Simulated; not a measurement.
# Cr2AlSi2, r2SCAN: a self-consistent calculation at fixed positions

Program: an electronic-structure code (development build), plane waves with its own PAW datasets. The cell is a known structure type with other elements put in, at an estimated volume. It was generated, and needn't be a real material.

## Input

Lengths are in Å, energies in eV and positions fractional. Keys for the starting density, mixing and convergence are left out.

```yaml
crystal:
  lattice:
    - [3.279646, 0.0, 0.0]
    - [1.639823, -6.169671, 0.0]
    - [0.0, 0.0, -3.313366]
  atoms:
    - { symbol: Cr, position: [0.14686, 0.70628, 0.0] }
    - { symbol: Cr, position: [0.85314, 0.29372, 0.0] }
    - { symbol: Al, position: [0.5, 0.0, 0.5] }
    - { symbol: Si, position: [0.29401, 0.41198, 0.5] }
    - { symbol: Si, position: [0.70599, 0.58802, 0.5] }
kpoints:
  mp_grid: { grid: [6, 3, 5], shift: [0.5, 0.5, 0.5] }
magnetization:
  spin_polarized: false
scf:
  occupations: { method: fermi_dirac }
  lower_state_search: "off"
hamiltonian:
  pseudopotentials: { kind: paw }
  xc: r2scan
basis:
  ecutwfc: 500
```

## Result

- Free energy: -8580.8629 eV per cell, -1716.1726 eV per atom (its zero depends on the PAW datasets)
- Energy extrapolated to zero smearing: -8580.7952 eV per cell
- Valence electrons: 39
- k-points at the start of the run: 27
- Spin: not polarised

Electrons near each atom are the smooth valence density's integral over a sphere (radii in Å: Cr 1.40, Al 1.40, Si 1.40). The spheres may overlap, only waves up to 11 Å⁻¹ are summed, and the values aren't ionic charges.

| Atom | Electrons |
|---|---|
| Cr 1 | 13.71 |
| Cr 2 | 13.71 |
| Al 3 | 1.98 |
| Si 4 | 4.77 |
| Si 5 | 4.77 |

Long-wave Fourier components of the smooth valence density, as its integral over the cell times exp(-iG·r), in electrons:

| h k l | d, Å | Re | Im |
|---|---|---|---|
| 0 1 0 | 6.170 | -9.89 | 0.00 |
| 0 0 1 | 3.313 | 16.5 | 0.00 |
| 1 0 0 | 3.170 | 10.5 | 0.00 |
| 1 1 0 | 3.170 | 10.5 | 0.00 |
| 0 2 0 | 3.085 | -14.6 | 0.00 |
| 0 1 1 | 2.919 | -3.62 | 0.00 |
| 0 1 -1 | 2.919 | -3.62 | 0.00 |
| 1 2 0 | 2.564 | -14.8 | 0.00 |
| 1 -1 0 | 2.564 | -14.8 | 0.00 |
| 1 0 1 | 2.290 | 9.20 | 0.00 |
| 1 0 -1 | 2.290 | 9.20 | 0.00 |
| 1 1 1 | 2.290 | 9.20 | 0.00 |
| 1 1 -1 | 2.290 | 9.20 | 0.00 |
| 0 2 1 | 2.258 | -12.9 | 0.00 |

This state isn't known to be the ground state.
